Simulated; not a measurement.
# Nb6Sb2, PBE: a self-consistent calculation at fixed positions

Program: an electronic-structure code (development build), plane waves with its own PAW datasets. The cell is a known structure type with other elements put in, at an estimated volume. It was generated, and needn't be a real material.

## Input

Lengths are in Å, energies in eV and positions fractional. Keys for the starting density, mixing and convergence are left out.

```yaml
crystal:
  lattice:
    - [5.19748, 0.0, 0.0]
    - [0.0, 5.19748, 0.0]
    - [0.0, 0.0, 5.19748]
  atoms:
    - { symbol: Nb, position: [0.25, 0.0, 0.5] }
    - { symbol: Nb, position: [0.5, 0.75, 0.0] }
    - { symbol: Nb, position: [0.75, 0.0, 0.5] }
    - { symbol: Nb, position: [0.5, 0.25, 0.0] }
    - { symbol: Nb, position: [0.0, 0.5, 0.75] }
    - { symbol: Nb, position: [0.0, 0.5, 0.25] }
    - { symbol: Sb, position: [0.0, 0.0, 0.0] }
    - { symbol: Sb, position: [0.5, 0.5, 0.5] }
kpoints:
  mp_grid: { grid: [4, 4, 4], shift: [0.5, 0.5, 0.5] }
magnetization:
  spin_polarized: false
scf:
  occupations: { method: fermi_dirac }
  lower_state_search: "off"
hamiltonian:
  pseudopotentials: { kind: paw }
  xc: pbe
basis:
  ecutwfc: 420
```

## Result

- Free energy: -40284.7833 eV per cell, -5035.5979 eV per atom (its zero depends on the PAW datasets)
- Energy extrapolated to zero smearing: -40284.7097 eV per cell
- Valence electrons: 108
- k-points at the start of the run: 4
- Spin: not polarised

Electrons near each atom are the smooth valence density's integral over a sphere (radii in Å: Nb 1.40, Sb 1.40). The spheres may overlap, only waves up to 11 Å⁻¹ are summed, and the values aren't ionic charges.

| Atom | Electrons |
|---|---|
| Nb 1 | 11.60 |
| Nb 2 | 11.60 |
| Nb 3 | 11.60 |
| Nb 4 | 11.60 |
| Nb 5 | 11.60 |
| Nb 6 | 11.60 |
| Sb 7 | 13.51 |
| Sb 8 | 13.51 |

Long-wave Fourier components of the smooth valence density, as its integral over the cell times exp(-iG·r), in electrons:

| h k l | d, Å | Re | Im |
|---|---|---|---|
| 0 1 1 | 3.675 | 3.91 | 0.00 |
| 0 1 -1 | 3.675 | 3.91 | 0.00 |
| 1 0 1 | 3.675 | 3.91 | 0.00 |
| 1 0 -1 | 3.675 | 3.91 | 0.00 |
| 1 1 0 | 3.675 | 3.91 | 0.00 |
| 1 -1 0 | 3.675 | 3.91 | 0.00 |
| 0 0 2 | 2.599 | 27.1 | 0.00 |
| 0 2 0 | 2.599 | 27.1 | 0.00 |
| 2 0 0 | 2.599 | 27.1 | 0.00 |
| 0 1 2 | 2.324 | 19.2 | 0.00 |
| 0 1 -2 | 2.324 | 19.2 | 0.00 |
| 0 2 1 | 2.324 | -19.2 | 0.00 |
| 0 2 -1 | 2.324 | -19.2 | 0.00 |
| 1 0 2 | 2.324 | -19.2 | 0.00 |

This state isn't known to be the ground state.
